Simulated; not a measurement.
# Zn3In2Nd2, PBE: a self-consistent calculation at fixed positions

Program: an electronic-structure code (development build), plane waves with its own PAW datasets. The cell is a crystal's, with a point defect. It was generated, and needn't be a real material.

## Input

Lengths are in Å, energies in eV and positions fractional. Keys for the starting density, mixing and convergence are left out.

```yaml
crystal:
  lattice:
    - [-6.688716, 3.479347, 3.400129]
    - [3.383536, 0.01785, 3.460636]
    - [3.33575, 3.396494, 0.065637]
  atoms:
    - { symbol: Zn, position: [0.637112, 0.8921, 0.867349] }
    - { symbol: Zn, position: [0.379914, 0.108391, 0.132502] }
    - { symbol: Zn, position: [0.871857, 0.599652, 0.630297] }
    - { symbol: In, position: [0.998078, 0.014841, 0.989241] }
    - { symbol: In, position: [0.508876, 0.50735, 0.489112] }
    - { symbol: Nd, position: [0.243961, 0.753876, 0.738721] }
    - { symbol: Nd, position: [0.755017, 0.268781, 0.228342] }
kpoints:
  mp_grid: { grid: [3, 4, 5], shift: [0.0, 0.5, 0.0] }
magnetization:
  spin_polarized: false
scf:
  occupations: { method: fermi_dirac }
  lower_state_search: "off"
hamiltonian:
  pseudopotentials: { kind: paw }
  xc: pbe
basis:
  ecutwfc: 420
```

## Result

- Free energy: -35813.9223 eV per cell, -5116.2746 eV per atom (its zero depends on the PAW datasets)
- Energy extrapolated to zero smearing: -35813.3148 eV per cell
- Valence electrons: 90
- k-points at the start of the run: 30
- Spin: not polarised

Electrons near each atom are the smooth valence density's integral over a sphere (radii in Å: Zn 1.40, In 1.40, Nd 1.40). The spheres may overlap, only waves up to 11 Å⁻¹ are summed, and the values aren't ionic charges.

| Atom | Electrons |
|---|---|
| Zn 1 | 11.33 |
| Zn 2 | 11.32 |
| Zn 3 | 11.41 |
| In 4 | 11.52 |
| In 5 | 11.51 |
| Nd 6 | 11.54 |
| Nd 7 | 11.65 |

Long-wave Fourier components of the smooth valence density, as its integral over the cell times exp(-iG·r), in electrons:

| h k l | d, Å | Re | Im |
|---|---|---|---|
| 1 0 0 | 7.873 | -6.86 | 9.78 |
| 0 1 0 | 4.127 | 6.38 | 5.28 |
| 1 -1 -1 | 4.074 | 6.77 | 7.93 |
| 0 0 1 | 4.070 | 7.02 | 7.12 |
| 0 1 1 | 3.960 | 3.49 | -10.1 |
| 2 0 0 | 3.937 | -0.07 | 8.76 |
| 1 -1 0 | 3.934 | -1.74 | -9.84 |
| 1 0 -1 | 3.860 | 3.17 | -9.49 |
| 1 1 0 | 3.428 | 5.09 | -3.20 |
| 1 0 1 | 3.412 | 4.75 | 3.50 |
| 2 -1 -1 | 3.351 | 4.54 | 1.59 |
| 1 1 1 | 3.170 | -6.89 | -4.37 |
| 2 -1 0 | 3.119 | -6.34 | -4.19 |
| 2 0 -1 | 3.070 | -7.81 | -3.01 |

This state isn't known to be the ground state.
